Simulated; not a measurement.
# Rb2Ga14, PBE: a self-consistent calculation at fixed positions

Program: an electronic-structure code (development build), plane waves with its own PAW datasets. The cell is disordered. It was generated, and needn't be a real material.

## Input

Lengths are in Å, energies in eV and positions fractional. Keys for the starting density, mixing and convergence are left out.

```yaml
crystal:
  lattice:
    - [6.325067, 0.621609, 0.610569]
    - [0.030655, 8.328251, 0.485525]
    - [0.261258, -0.262871, 7.277402]
  atoms:
    - { symbol: Rb, position: [0.361461, 0.010006, 0.288056] }
    - { symbol: Rb, position: [0.983749, 0.497389, 0.373403] }
    - { symbol: Ga, position: [0.702426, 0.189658, 0.501927] }
    - { symbol: Ga, position: [0.840108, 0.888517, 0.405246] }
    - { symbol: Ga, position: [0.352128, 0.341672, 0.039807] }
    - { symbol: Ga, position: [0.744994, 0.728294, 0.874946] }
    - { symbol: Ga, position: [0.978757, 0.921785, 0.046042] }
    - { symbol: Ga, position: [0.274899, 0.313281, 0.688587] }
    - { symbol: Ga, position: [0.415667, 0.645559, 0.109459] }
    - { symbol: Ga, position: [0.639154, 0.423247, 0.758793] }
    - { symbol: Ga, position: [0.136723, 0.583265, 0.882149] }
    - { symbol: Ga, position: [0.956826, 0.12861, 0.76264] }
    - { symbol: Ga, position: [0.484433, 0.455588, 0.399274] }
    - { symbol: Ga, position: [0.767942, 0.292053, 0.073144] }
    - { symbol: Ga, position: [0.533185, 0.723114, 0.580186] }
    - { symbol: Ga, position: [0.118473, 0.831425, 0.650145] }
kpoints:
  mp_grid: { grid: [3, 2, 3], shift: [0.5, 0.5, 0.0] }
magnetization:
  spin_polarized: false
scf:
  occupations: { method: fermi_dirac }
  lower_state_search: "off"
hamiltonian:
  pseudopotentials: { kind: paw }
  xc: pbe
basis:
  ecutwfc: 420
```

## Result

- Free energy: -59495.5154 eV per cell, -3718.4697 eV per atom (its zero depends on the PAW datasets)
- Energy extrapolated to zero smearing: -59495.4080 eV per cell
- Valence electrons: 200
- k-points at the start of the run: 9
- Spin: not polarised

Electrons near each atom are the smooth valence density's integral over a sphere (radii in Å: Rb 1.40, Ga 1.40). The spheres may overlap, only waves up to 11 Å⁻¹ are summed, and the values aren't ionic charges.

| Atom | Electrons |
|---|---|
| Rb 1 | 7.50 |
| Rb 2 | 7.54 |
| Ga 3 | 11.96 |
| Ga 4 | 11.93 |
| Ga 5 | 12.02 |
| Ga 6 | 11.91 |
| Ga 7 | 11.82 |
| Ga 8 | 11.95 |
| Ga 9 | 11.91 |
| Ga 10 | 11.96 |
| Ga 11 | 12.00 |
| Ga 12 | 11.94 |
| Ga 13 | 11.99 |
| Ga 14 | 11.79 |
| Ga 15 | 11.92 |
| Ga 16 | 11.94 |

Long-wave Fourier components of the smooth valence density, as the integral over the cell of the density times exp(-iG·r), in electrons:

| h k l | d, Å | Re | Im |
|---|---|---|---|
| 0 1 0 | 8.295 | -19.9 | 1.11 |
| 0 0 1 | 7.227 | 1.29 | 21.4 |
| 1 0 0 | 6.298 | -4.15 | 10.9 |
| 0 1 1 | 5.473 | -12.3 | -6.45 |
| 0 1 -1 | 5.425 | -12.0 | 5.84 |
| 1 1 0 | 5.289 | 40.4 | 22.9 |
| 1 0 1 | 5.075 | 13.8 | 5.06 |
| 1 -1 0 | 4.781 | 32.4 | 4.83 |
| 1 1 1 | 4.514 | 5.96 | 3.96 |
| 1 0 -1 | 4.477 | 10.9 | -23.6 |
| 1 -1 1 | 4.165 | 5.93 | 11.5 |
| 0 2 0 | 4.147 | -17.8 | 20.9 |
| 1 1 -1 | 4.058 | -3.37 | 2.38 |
| 1 -1 -1 | 3.831 | 3.11 | -10.2 |

This state isn't known to be the ground state.
